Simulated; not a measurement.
# Te, a composed functional: a self-consistent calculation at fixed positions

Program: an electronic-structure code (development build), plane waves with its own PAW datasets. The system is an isolated atom, molecule or cluster in a periodic box.

## Input

Lengths are in Å, energies in eV and positions fractional. Keys for the starting density, mixing and convergence are left out.

```yaml
crystal:
  lattice:
    - [11.381492, 0.0, 0.0]
    - [0.0, 8.731984, 0.0]
    - [0.0, 0.0, 8.341373]
  atoms:
    - { symbol: Te, position: [0.015985, 0.731128, 0.019138] }
kpoints:
  mp_grid: { grid: [1, 1, 1], shift: [0.0, 0.0, 0.0] }
magnetization:
  spin_polarized: false
scf:
  occupations: { method: gaussian, width: 0.1564 }
  lower_state_search: "off"
hamiltonian:
  pseudopotentials: { kind: paw }
  xc: { exchange: { rpbe: 0.76, pbe: 0.24 }, correlation: lda }
basis:
  ecutwfc: 420
```

## Result

- Free energy: -7044.2249 eV per cell, -7044.2249 eV per atom (its zero depends on the PAW datasets)
- Energy extrapolated to zero smearing: -7044.1043 eV per cell
- Valence electrons: 16
- k-points at the start of the run: 1
- Spin: not polarised

Electrons near each atom are the smooth valence density's integral over a sphere (radii in Å: Te 1.40). The spheres may overlap, only waves up to 11 Å⁻¹ are summed, and the values aren't ionic charges.

| Atom | Electrons |
|---|---|
| Te 1 | 13.81 |

Long-wave Fourier components of the smooth valence density, as its integral over the cell times exp(-iG·r), in electrons:

| h k l | d, Å | Re | Im |
|---|---|---|---|
| 1 0 0 | 11.382 | 15.2 | -1.53 |
| 0 1 0 | 8.732 | -1.75 | 14.7 |
| 0 0 1 | 8.341 | 14.6 | -1.76 |
| 1 1 0 | 6.928 | -0.26 | 14.1 |
| 1 -1 0 | 6.928 | -3.07 | -13.8 |
| 1 0 1 | 6.728 | 13.7 | -3.07 |
| 1 0 -1 | 6.728 | 14.0 | 0.28 |
| 0 1 1 | 6.032 | 0.02 | 13.6 |
| 0 1 -1 | 6.032 | -3.23 | 13.3 |
| 2 0 0 | 5.691 | 13.1 | -2.67 |
| 1 1 1 | 5.330 | 1.33 | 13.0 |
| 1 1 -1 | 5.330 | -1.81 | 13.0 |
| 1 -1 1 | 5.330 | -4.36 | -12.3 |
| 1 -1 -1 | 5.330 | -1.29 | -13.0 |

This state isn't known to be the ground state.
